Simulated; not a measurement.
# Pr2Pt4Cu2Fe2Se4, a composed functional: a self-consistent calculation at fixed positions

Program: an electronic-structure code (development build), plane waves with its own PAW datasets. The cell is a stack of two films. It was generated, and needn't be a real material.

## Input

Lengths are in Å, energies in eV and positions fractional. Keys for the starting density, mixing and convergence are left out.

```yaml
crystal:
  lattice:
    - [5.343835, 0.122421, 0.024954]
    - [0.122421, 5.509807, 0.078529]
    - [0.044454, 0.139898, 9.731544]
  atoms:
    - { symbol: Pr, position: [0.094966, 0.012592, 0.340188] }
    - { symbol: Pr, position: [0.058607, 0.531975, 0.150622] }
    - { symbol: Pt, position: [0.315881, 0.024565, 0.046636] }
    - { symbol: Pt, position: [0.551395, 0.756648, 0.245983] }
    - { symbol: Pt, position: [0.576271, 0.278739, 0.250401] }
    - { symbol: Pt, position: [0.842045, 0.010654, 0.041789] }
    - { symbol: Cu, position: [0.919507, 0.806062, 0.600676] }
    - { symbol: Cu, position: [0.412878, 0.307298, 0.593923] }
    - { symbol: Fe, position: [0.401713, 0.810045, 0.869936] }
    - { symbol: Fe, position: [0.896129, 0.305643, 0.867723] }
    - { symbol: Se, position: [0.132572, 0.07513, 0.703954] }
    - { symbol: Se, position: [0.167977, 0.570092, 0.482379] }
    - { symbol: Se, position: [0.617548, 0.556995, 0.695607] }
    - { symbol: Se, position: [0.635484, 0.044262, 0.500196] }
kpoints:
  mp_grid: { grid: [4, 3, 2], shift: [0.5, 0.0, 0.5] }
magnetization:
  spin_polarized: false
scf:
  occupations: { method: fermi_dirac }
  lower_state_search: "off"
hamiltonian:
  pseudopotentials: { kind: paw }
  xc: { exchange: { rpw86: 0.86, b88: 0.14 }, correlation: lyp }
basis:
  ecutwfc: 420
```

## Result

- Free energy: -108597.0519 eV per cell, -7756.9323 eV per atom (its zero depends on the PAW datasets)
- Energy extrapolated to zero smearing: -108596.4399 eV per cell
- Valence electrons: 232
- k-points at the start of the run: 12
- Spin: not polarised

Electrons near each atom are the smooth valence density's integral over a sphere (radii in Å: Pr 1.40, Pt 1.40, Cu 1.40, Fe 1.40, Se 1.40). The spheres may overlap, only waves up to 11 Å⁻¹ are summed, and the values aren't ionic charges.

| Atom | Electrons |
|---|---|
| Pr 1 | 10.54 |
| Pr 2 | 10.45 |
| Pt 3 | 17.19 |
| Pt 4 | 16.99 |
| Pt 5 | 16.97 |
| Pt 6 | 17.04 |
| Cu 7 | 19.39 |
| Cu 8 | 19.73 |
| Fe 9 | 15.74 |
| Fe 10 | 15.53 |
| Se 11 | 15.32 |
| Se 12 | 15.42 |
| Se 13 | 15.38 |
| Se 14 | 15.53 |

Long-wave Fourier components of the smooth valence density, as its integral over the cell times exp(-iG·r), in electrons:

| h k l | d, Å | Re | Im |
|---|---|---|---|
| 0 0 1 | 9.728 | -15.5 | 8.19 |
| 0 1 0 | 5.504 | 28.8 | -1.34 |
| 1 0 0 | 5.340 | -12.1 | -0.92 |
| 0 0 2 | 4.864 | 3.22 | -33.7 |
| 0 1 1 | 4.850 | 20.6 | -7.81 |
| 0 1 -1 | 4.733 | 16.6 | 2.18 |
| 1 0 1 | 4.697 | 8.68 | 14.6 |
| 1 0 -1 | 4.665 | 2.19 | -10.5 |
| 1 1 0 | 3.921 | 8.19 | 4.22 |
| 1 -1 0 | 3.749 | 7.56 | -5.04 |
| 0 1 2 | 3.697 | 22.9 | -1.61 |
| 1 1 1 | 3.671 | 26.4 | -47.1 |
| 1 0 2 | 3.611 | 19.3 | -8.32 |
| 1 1 -1 | 3.604 | -13.1 | -60.9 |

This state isn't known to be the ground state.
